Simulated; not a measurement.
# Na2Si2La, a composed functional: a self-consistent calculation at fixed positions

Program: an electronic-structure code (development build), plane waves with its own PAW datasets. The cell is a known structure type with other elements put in, at an estimated volume. It was generated, and needn't be a real material.

## Input

Lengths are in Å, energies in eV and positions fractional. Keys for the starting density, mixing and convergence are left out.

```yaml
crystal:
  lattice:
    - [0.0, 4.422729, 0.0]
    - [4.422729, 0.0, 0.0]
    - [2.211365, 2.211365, -5.297849]
  atoms:
    - { symbol: Na, position: [0.75, 0.25, 0.5] }
    - { symbol: Na, position: [0.25, 0.75, 0.5] }
    - { symbol: Si, position: [0.375, 0.375, 0.25] }
    - { symbol: Si, position: [0.625, 0.625, 0.75] }
    - { symbol: La, position: [0.0, 0.0, 0.0] }
kpoints:
  mp_grid: { grid: [5, 5, 4], shift: [0.5, 0.5, 0.0] }
magnetization:
  spin_polarized: false
scf:
  occupations: { method: fermi_dirac }
  lower_state_search: "off"
hamiltonian:
  pseudopotentials: { kind: paw }
  xc: { exchange: { rpw86: 0.54, rpbe: 0.46 }, correlation: lyp }
basis:
  ecutwfc: 420
```

## Result

- Free energy: -10554.3253 eV per cell, -2110.8651 eV per atom (its zero depends on the PAW datasets)
- Energy extrapolated to zero smearing: -10554.2857 eV per cell
- Valence electrons: 37
- k-points at the start of the run: 33
- Spin: not polarised

Electrons near each atom are the smooth valence density's integral over a sphere (radii in Å: Na 1.40, Si 1.40, La 1.40). The spheres may overlap, only waves up to 11 Å⁻¹ are summed, and the values aren't ionic charges.

| Atom | Electrons |
|---|---|
| Na 1 | 8.75 |
| Na 2 | 8.75 |
| Si 3 | 3.30 |
| Si 4 | 3.30 |
| La 5 | 8.18 |

Long-wave Fourier components of the smooth valence density, as its integral over the cell times exp(-iG·r), in electrons:

| h k l | d, Å | Re | Im |
|---|---|---|---|
| 0 0 1 | 5.298 | -8.30 | 0.00 |
| 0 1 0 | 4.081 | 2.98 | 0.00 |
| 0 1 1 | 4.081 | 2.98 | 0.00 |
| 1 0 0 | 4.081 | 2.98 | 0.00 |
| 1 0 1 | 4.081 | 2.98 | 0.00 |
| 1 -1 0 | 3.127 | -6.88 | 0.00 |
| 1 1 1 | 3.127 | -6.89 | 0.00 |
| 0 1 2 | 2.760 | 4.78 | 0.00 |
| 0 1 -1 | 2.760 | 4.78 | 0.00 |
| 1 0 2 | 2.760 | 4.78 | 0.00 |
| 1 0 -1 | 2.760 | 4.78 | 0.00 |
| 1 -1 1 | 2.693 | 15.9 | 0.00 |
| 1 -1 -1 | 2.693 | 15.9 | 0.00 |
| 1 1 0 | 2.693 | 15.9 | 0.00 |

This state isn't known to be the ground state.
